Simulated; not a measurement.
# Cl6PtPd, r2SCAN with spin-orbit coupling: a self-consistent calculation at fixed positions

Program: an electronic-structure code (development build), plane waves with its own PAW datasets. The cell is a known structure type with other elements put in, at an estimated volume. It was generated, and needn't be a real material.

## Input

Lengths are in Å, energies in eV and positions fractional. Keys for the starting density, mixing and convergence are left out.

```yaml
crystal:
  lattice:
    - [6.505584, 0.0, 0.0]
    - [-3.252792, 5.634002, 0.0]
    - [0.0, -3.755997, 6.062502]
  atoms:
    - { symbol: Cl, position: [0.239, 0.888, 0.76] }
    - { symbol: Cl, position: [0.872, 0.111, 0.76] }
    - { symbol: Cl, position: [0.649, 0.521, 0.76] }
    - { symbol: Cl, position: [0.761, 0.112, 0.24] }
    - { symbol: Cl, position: [0.128, 0.889, 0.24] }
    - { symbol: Cl, position: [0.351, 0.479, 0.24] }
    - { symbol: Pt, position: [0.0, 0.0, 0.0] }
    - { symbol: Pd, position: [0.5, 0.0, 0.5], spin: 1, spin_axis: [0.0, -0.52666, 0.85008] }
kpoints:
  mp_grid: { grid: [4, 4, 3], shift: [0.0, 0.5, 0.5] }
magnetization:
  noncollinear: true
  spin_orbit: true
scf:
  occupations: { method: fermi_dirac, width: 0.0913 }
hamiltonian:
  pseudopotentials: { kind: paw_fr }
  xc: r2scan
basis:
  ecutwfc: 500
```

## Result

- Free energy: -25992.9209 eV per cell, -3249.1151 eV per atom (its zero depends on the PAW datasets)
- Energy extrapolated to zero smearing: -25992.9064 eV per cell
- Valence electrons: 78
- k-points at the start of the run: 24
- Spin: spinor wavefunctions
- Total spin moment of the cell: about (0.0, -1.0, 1.6) μB

Electrons near each atom are the smooth valence density's integral over a sphere (radii in Å: Cl 1.28, Pt 1.40, Pd 1.40). The spheres may overlap, only waves up to 11 Å⁻¹ are summed, and the values aren't ionic charges. The spin moments are the program's own, under a smooth weight round each atom that overlaps its neighbours', so an atom can show some of a neighbour's spin and they needn't add up to the total.

| Atom | Electrons | Spin moment (x, y, z), μB |
|---|---|---|
| Cl 1 | 6.15 | 0.00, -0.05, 0.09 |
| Cl 2 | 6.15 | -0.01, -0.06, 0.08 |
| Cl 3 | 6.15 | 0.00, -0.05, 0.09 |
| Cl 4 | 6.15 | 0.00, -0.05, 0.09 |
| Cl 5 | 6.15 | -0.01, -0.06, 0.08 |
| Cl 6 | 6.15 | 0.00, -0.05, 0.09 |
| Pt 7 | 16.76 | -0.02, -0.05, 0.09 |
| Pd 8 | 16.76 | 0.00, -0.52, 0.83 |

Long-wave Fourier components of the smooth valence density, as its integral over the cell times exp(-iG·r), in electrons:

| h k l | d, Å | Re | Im |
|---|---|---|---|
| 0 0 1 | 6.062 | 1.94 | 0.00 |
| 1 0 0 | 5.382 | 1.53 | 0.00 |
| 1 -1 0 | 5.382 | 1.53 | 0.00 |
| 0 1 -1 | 5.382 | 1.53 | 0.00 |
| 0 1 0 | 4.789 | 34.5 | 0.00 |
| 1 0 -1 | 4.789 | 34.5 | 0.00 |
| 1 -1 1 | 4.789 | 34.5 | 0.00 |
| 1 0 1 | 3.538 | 20.4 | 0.00 |
| 1 -1 -1 | 3.538 | 20.4 | 0.00 |
| 0 1 -2 | 3.538 | 20.4 | 0.00 |
| 1 1 -1 | 3.253 | 13.3 | 0.00 |
| 1 -2 1 | 3.253 | 13.3 | 0.00 |
| 2 -1 0 | 3.253 | 13.3 | 0.00 |
| 0 1 1 | 3.056 | -1.59 | 0.00 |

This state isn't known to be the ground state.
